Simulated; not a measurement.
# Cs2Sb2O4, a composed functional: a self-consistent calculation at fixed positions

Program: an electronic-structure code (development build), plane waves with its own PAW datasets. The cell matches entry 2007633 of the Crystallography Open Database, at 0.973 times its volume per atom.

## Input

Lengths are in Å, energies in eV and positions fractional. Keys for the starting density, mixing and convergence are left out.

```yaml
crystal:
  lattice:
    - [4.014247, 4.84169, 0.0]
    - [4.014247, -4.84169, 0.0]
    - [2.919887, 0.0, -4.690996]
  atoms:
    - { symbol: Cs, position: [0.64782, 0.35218, 0.75] }
    - { symbol: Cs, position: [0.35218, 0.64782, 0.25] }
    - { symbol: Sb, position: [0.08025, 0.91975, 0.75] }
    - { symbol: Sb, position: [0.91975, 0.08025, 0.25] }
    - { symbol: O, position: [0.7868, 0.8742, 0.7015] }
    - { symbol: O, position: [0.1258, 0.2132, 0.7985] }
    - { symbol: O, position: [0.2132, 0.1258, 0.2985] }
    - { symbol: O, position: [0.8742, 0.7868, 0.2015] }
kpoints:
  mp_grid: { grid: [2, 2, 2], shift: [0, 0, 0] }
magnetization:
  spin_polarized: false
scf:
  occupations: { method: gaussian, width: 0.0108 }
hamiltonian:
  pseudopotentials: { kind: paw }
  xc:
    exchange: pbe
    correlation: pbe
    exx: { coeff: 0.194, omega: 0.143 }
basis:
  ecutwfc: 420
```

## Result

The hybrid ran on the mesh above. Its free energy and density were then corrected to a 3×3×4 mesh, by adding the change that a PBE run showed between the two meshes.

- Free energy: -26595.4798 eV per cell, -3324.4350 eV per atom (its zero depends on the PAW datasets)
- Valence electrons: 72
- k-points at the start of the run: 6
- Spin: not polarised

Electrons near each atom are the smooth valence density's integral over a sphere (radii in Å: Cs 1.40, Sb 1.40, O 0.95). The spheres may overlap, only waves up to 11 Å⁻¹ are summed, and the values aren't ionic charges.

| Atom | Electrons |
|---|---|
| Cs 1 | 6.72 |
| Cs 2 | 6.72 |
| Sb 3 | 13.56 |
| Sb 4 | 13.56 |
| O 5 | 5.76 |
| O 6 | 5.76 |
| O 7 | 5.76 |
| O 8 | 5.76 |

Long-wave Fourier components of the smooth valence density, as the integral over the cell of the density times exp(-iG·r), in electrons:

| h k l | d, Å | Re | Im |
|---|---|---|---|
| 0 1 0 | 5.574 | 24.6 | 0.00 |
| 1 0 0 | 5.574 | 24.6 | 0.00 |
| 1 -1 0 | 4.842 | 27.9 | 0.00 |
| 0 1 1 | 4.736 | -1.19 | 0.00 |
| 1 0 1 | 4.736 | 1.19 | 0.00 |
| 1 1 0 | 3.408 | 16.5 | 0.00 |
| 1 -1 1 | 3.369 | 13.6 | 0.00 |
| 1 -1 -1 | 3.369 | -13.6 | 0.00 |
| 0 2 1 | 3.042 | -28.5 | 0.00 |
| 2 0 1 | 3.042 | 28.5 | 0.00 |
| 0 1 -1 | 3.006 | 0.38 | 0.00 |
| 1 0 -1 | 3.006 | -0.38 | 0.00 |
| 1 -2 0 | 2.917 | 11.7 | 0.00 |
| 2 -1 0 | 2.917 | 11.7 | 0.00 |

This state isn't known to be the ground state.
